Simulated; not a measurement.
# Rh4Tm2, PBE: a self-consistent calculation at fixed positions

Program: an electronic-structure code (development build), plane waves with its own PAW datasets. The cell is a known structure type with other elements put in, at an estimated volume. It was generated, and needn't be a real material.

## Input

Lengths are in Å, energies in eV and positions fractional. Keys for the starting density, mixing and convergence are left out.

```yaml
crystal:
  lattice:
    - [0.0, 3.806448, 3.806448]
    - [3.806448, 0.0, 3.806448]
    - [3.806448, 3.806448, 0.0]
  atoms:
    - { symbol: Rh, position: [0.625, 0.625, 0.625] }
    - { symbol: Rh, position: [0.125, 0.625, 0.625] }
    - { symbol: Rh, position: [0.625, 0.625, 0.125] }
    - { symbol: Rh, position: [0.625, 0.125, 0.625] }
    - { symbol: Tm, position: [0.0, 0.0, 0.0] }
    - { symbol: Tm, position: [0.25, 0.25, 0.25] }
kpoints:
  mp_grid: { grid: [4, 4, 4], shift: [0.0, 0.0, 0.0] }
magnetization:
  spin_polarized: false
scf:
  occupations: { method: fermi_dirac, width: 0.0114 }
  lower_state_search: "off"
hamiltonian:
  pseudopotentials: { kind: paw }
  xc: pbe
basis:
  ecutwfc: 420
```

## Result

- Free energy: -51437.1862 eV per cell, -8572.8644 eV per atom (its zero depends on the PAW datasets)
- Energy extrapolated to zero smearing: -51437.1771 eV per cell
- Valence electrons: 114
- k-points at the start of the run: 8
- Spin: not polarised

Electrons near each atom are the smooth valence density's integral over a sphere (radii in Å: Rh 1.40, Tm 1.40). The spheres may overlap, only waves up to 11 Å⁻¹ are summed, and the values aren't ionic charges.

| Atom | Electrons |
|---|---|
| Rh 1 | 16.32 |
| Rh 2 | 16.32 |
| Rh 3 | 16.32 |
| Rh 4 | 16.32 |
| Tm 5 | 20.90 |
| Tm 6 | 20.90 |

Long-wave Fourier components of the smooth valence density, as its integral over the cell times exp(-iG·r), in electrons:

| h k l | d, Å | Re | Im |
|---|---|---|---|
| 0 0 1 | 4.395 | -0.40 | 0.40 |
| 0 1 0 | 4.395 | -0.40 | 0.40 |
| 1 0 0 | 4.395 | -0.40 | 0.40 |
| 1 1 1 | 4.395 | -0.40 | -0.40 |
| 0 1 -1 | 2.692 | 29.4 | 0.00 |
| 1 0 -1 | 2.692 | 29.4 | 0.00 |
| 1 1 2 | 2.692 | 29.4 | 0.00 |
| 1 2 1 | 2.692 | 29.4 | 0.00 |
| 1 -1 0 | 2.692 | 29.4 | 0.00 |
| 2 1 1 | 2.692 | 29.4 | 0.00 |
| 0 1 2 | 2.295 | 24.6 | 24.6 |
| 0 2 1 | 2.295 | 24.6 | 24.6 |
| 1 0 2 | 2.295 | 24.6 | 24.6 |
| 1 1 -1 | 2.295 | 24.6 | -24.6 |

This state isn't known to be the ground state.
